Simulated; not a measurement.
# Si6Nb3HfNi2Sn, PBE: a self-consistent calculation at fixed positions

Program: an electronic-structure code (development build), plane waves with its own PAW datasets. The cell is a stack of two films. It was generated, and needn't be a real material.

## Input

Lengths are in Å, energies in eV and positions fractional. Keys for the starting density, mixing and convergence are left out.

```yaml
crystal:
  lattice:
    - [4.789641, 0.029778, 0.033168]
    - [2.36903, -3.971244, 0.0288]
    - [0.080432, -0.034206, 11.578961]
  atoms:
    - { symbol: Si, position: [0.54434, 0.418189, 0.522653] }
    - { symbol: Si, position: [0.346524, 0.321316, 0.332355] }
    - { symbol: Si, position: [0.048164, 0.433978, 0.10964] }
    - { symbol: Si, position: [0.869863, 0.746844, 0.531492] }
    - { symbol: Si, position: [0.999477, 0.957127, 0.318241] }
    - { symbol: Si, position: [0.352884, 0.796482, 0.104266] }
    - { symbol: Nb, position: [0.181102, 0.155514, 0.524747] }
    - { symbol: Nb, position: [0.716482, 0.640572, 0.315877] }
    - { symbol: Nb, position: [0.701143, 0.095438, 0.095519] }
    - { symbol: Hf, position: [0.073856, 0.168975, 0.938609] }
    - { symbol: Ni, position: [0.723537, 0.821473, 0.858356] }
    - { symbol: Ni, position: [0.052844, 0.196206, 0.707819] }
    - { symbol: Sn, position: [0.397089, 0.514591, 0.76626] }
kpoints:
  mp_grid: { grid: [4, 5, 2], shift: [0.5, 0.0, 0.5] }
magnetization:
  spin_polarized: false
scf:
  occupations: { method: methfessel_paxton, width: 0.2688 }
  lower_state_search: "off"
hamiltonian:
  pseudopotentials: { kind: paw }
  xc: pbe
basis:
  ecutwfc: 420
```

## Result

- Free energy: -50895.2419 eV per cell, -3915.0186 eV per atom (its zero depends on the PAW datasets)
- Energy extrapolated to zero smearing: -50895.2461 eV per cell
- Valence electrons: 139
- k-points at the start of the run: 20
- Spin: not polarised

Electrons near each atom are the smooth valence density's integral over a sphere (radii in Å: Si 1.40, Nb 1.40, Hf 1.40, Ni 1.38, Sn 1.40). The spheres may overlap, only waves up to 11 Å⁻¹ are summed, and the values aren't ionic charges.

| Atom | Electrons |
|---|---|
| Si 1 | 3.46 |
| Si 2 | 3.56 |
| Si 3 | 3.75 |
| Si 4 | 3.47 |
| Si 5 | 3.51 |
| Si 6 | 3.57 |
| Nb 7 | 11.78 |
| Nb 8 | 11.53 |
| Nb 9 | 11.47 |
| Hf 10 | 24.31 |
| Ni 11 | 17.35 |
| Ni 12 | 17.76 |
| Sn 13 | 12.17 |

Long-wave Fourier components of the smooth valence density, as its integral over the cell times exp(-iG·r), in electrons:

| h k l | d, Å | Re | Im |
|---|---|---|---|
| 0 0 1 | 11.578 | 19.3 | 27.2 |
| 0 0 2 | 5.789 | -2.59 | 18.0 |
| 1 0 0 | 4.128 | 22.6 | 2.17 |
| 1 1 0 | 4.082 | -12.3 | -30.0 |
| 0 1 0 | 3.986 | 16.3 | -22.1 |
| 1 0 1 | 3.900 | 19.4 | 23.3 |
| 1 0 -1 | 3.878 | -6.83 | -3.00 |
| 1 1 1 | 3.868 | 13.7 | 1.29 |
| 0 0 3 | 3.859 | -0.12 | 2.45 |
| 1 1 -1 | 3.832 | -13.8 | 1.36 |
| 0 1 1 | 3.776 | 27.0 | 2.37 |
| 0 1 -1 | 3.762 | 1.92 | -8.03 |
| 1 0 2 | 3.375 | 0.10 | -6.36 |
| 1 1 2 | 3.360 | 3.75 | -20.8 |

This state isn't known to be the ground state.
